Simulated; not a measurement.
# Fe2, PBE: a self-consistent calculation at fixed positions

Program: an electronic-structure code (development build), plane waves with its own PAW datasets. The cell is a known structure type with other elements put in, at an estimated volume. It was generated, and needn't be a real material.

## Input

Lengths are in Å, energies in eV and positions fractional. Keys for the starting density, mixing and convergence are left out.

```yaml
crystal:
  lattice:
    - [2.45385369, -0.04553668, -0.0652582]
    - [0.00546163, 2.40604391, 0.03600166]
    - [0.07899694, 0.00112774, 3.52857203]
  atoms:
    - { symbol: Fe, position: [0.978950128, 0.009580804, 0.980657036], spin: 3.14, spin_axis: [0.0, 0.0, 1.0] }
    - { symbol: Fe, position: [0.46401762, 0.474297623, 0.480850652], spin: 3.14, spin_axis: [0.86603, 0.0, 0.5] }
kpoints:
  mp_grid: { grid: [7, 7, 5], shift: [0.5, 0.0, 0.0] }
magnetization:
  noncollinear: true
  spin_orbit: false
scf:
  occupations: { method: fermi_dirac }
hamiltonian:
  pseudopotentials: { kind: paw }
  xc: pbe
basis:
  ecutwfc: 420
```

## Result

The moments were held by a constraint that the input above leaves out: spin_locking {"lock_directions": true}.

- Free energy: -8960.7277 eV per cell, -4480.3638 eV per atom (its zero depends on the PAW datasets)
- Energy extrapolated to zero smearing: -8960.6806 eV per cell
- Valence electrons: 32
- k-points at the start of the run: 123
- Spin: spinor wavefunctions
- Total spin moment of the cell: about (1.0, 0.0, 1.7) μB

Electrons near each atom are the smooth valence density's integral over a sphere (radii in Å: Fe 1.40). The spheres may overlap, only waves up to 11 Å⁻¹ are summed, and the values aren't ionic charges. The spin moments are the program's own, under a smooth weight round each atom that overlaps its neighbours', so an atom can show some of a neighbour's spin and they needn't add up to the total.

| Atom | Electrons | Spin moment (x, y, z), μB |
|---|---|---|
| Fe 1 | 16.38 | 0.02, 0.00, 1.15 |
| Fe 2 | 16.38 | 0.98, 0.00, 0.59 |

Long-wave Fourier components of the smooth valence density, as its integral over the cell times exp(-iG·r), in electrons:

| h k l | d, Å | Re | Im |
|---|---|---|---|
| 1 0 0 | 2.455 | 0.17 | -0.93 |
| 0 1 0 | 2.406 | 0.11 | -2.19 |
| 1 0 -1 | 2.019 | 16.8 | 0.98 |
| 1 0 1 | 2.011 | 16.0 | 4.95 |
| 0 1 1 | 2.002 | 16.3 | 2.83 |
| 0 1 -1 | 1.974 | 16.3 | -1.15 |
| 0 0 2 | 1.764 | 14.1 | 3.49 |
| 1 -1 0 | 1.733 | 14.1 | 1.82 |
| 1 1 0 | 1.704 | 13.4 | 3.14 |
| 1 -1 -1 | 1.564 | -0.01 | 0.79 |
| 1 -1 1 | 1.547 | -0.20 | 0.77 |
| 1 1 1 | 1.539 | 0.66 | -1.80 |
| 1 1 -1 | 1.530 | 0.21 | -1.90 |
| 1 0 -2 | 1.435 | -0.03 | -0.52 |
